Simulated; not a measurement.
# Ba3Cd2As4, a composed functional: a self-consistent calculation at fixed positions

Program: an electronic-structure code (development build), plane waves with its own PAW datasets. The cell is a known structure type with other elements put in, then strained and with its atoms displaced. It was generated, and needn't be a real material.

## Input

Lengths are in Å, energies in eV and positions fractional. Keys for the starting density, mixing and convergence are left out.

```yaml
crystal:
  lattice:
    - [-0.01699, 4.687885, 0.002036]
    - [8.709233, -2.375897, 0.076779]
    - [2.860562, -0.013738, -7.285615]
  atoms:
    - { symbol: Ba, position: [0.165213, 0.294, 0.43788] }
    - { symbol: Ba, position: [0.838964, 0.712129, 0.577484] }
    - { symbol: Ba, position: [0.010426, 0.997668, 0.004905] }
    - { symbol: Cd, position: [0.313219, 0.648296, 0.961079] }
    - { symbol: Cd, position: [0.676211, 0.33878, 0.046026] }
    - { symbol: As, position: [0.194617, 0.415863, 0.853423] }
    - { symbol: As, position: [0.811766, 0.593102, 0.164529] }
    - { symbol: As, position: [0.481837, 0.96455, 0.670968] }
    - { symbol: As, position: [0.516859, 0.015427, 0.330879] }
kpoints:
  mp_grid: { grid: [4, 3, 3], shift: [0.0, 0.5, 0.0] }
magnetization:
  spin_polarized: false
scf:
  occupations: { method: fermi_dirac, width: 0.0129 }
  lower_state_search: "off"
hamiltonian:
  pseudopotentials: { kind: paw }
  xc: { exchange: { b88: 0.12, rpbe: 0.88 }, correlation: lyp }
basis:
  ecutwfc: 420
```

## Result

- Free energy: -53846.2718 eV per cell, -5982.9191 eV per atom (its zero depends on the PAW datasets)
- Energy extrapolated to zero smearing: -53846.2710 eV per cell
- Valence electrons: 130
- k-points at the start of the run: 19
- Spin: not polarised

Electrons near each atom are the smooth valence density's integral over a sphere (radii in Å: Ba 1.40, Cd 1.40, As 1.40). The spheres may overlap, only waves up to 11 Å⁻¹ are summed, and the values aren't ionic charges.

| Atom | Electrons |
|---|---|
| Ba 1 | 7.32 |
| Ba 2 | 7.34 |
| Ba 3 | 7.34 |
| Cd 4 | 18.85 |
| Cd 5 | 18.78 |
| As 6 | 14.17 |
| As 7 | 14.08 |
| As 8 | 14.02 |
| As 9 | 14.01 |

Long-wave Fourier components of the smooth valence density, as its integral over the cell times exp(-iG·r), in electrons:

| h k l | d, Å | Re | Im |
|---|---|---|---|
| 0 1 0 | 8.127 | -13.2 | 1.81 |
| 0 0 1 | 7.311 | 31.4 | -1.16 |
| 0 1 1 | 6.769 | -40.9 | -1.34 |
| 0 1 -1 | 4.669 | -28.7 | -1.46 |
| 1 -1 0 | 4.512 | -23.1 | 1.18 |
| 1 0 0 | 4.497 | -17.5 | -1.18 |
| 0 2 1 | 4.255 | -16.9 | -1.91 |
| 0 2 0 | 4.064 | 17.5 | 1.82 |
| 1 -1 -1 | 4.024 | 21.4 | -0.15 |
| 1 0 1 | 4.009 | 28.3 | -1.84 |
| 0 1 2 | 3.894 | -7.94 | -3.95 |
| 1 -1 1 | 3.679 | -26.6 | 0.41 |
| 1 0 -1 | 3.673 | -20.2 | -1.68 |
| 0 0 2 | 3.655 | 15.3 | -0.93 |

This state isn't known to be the ground state.
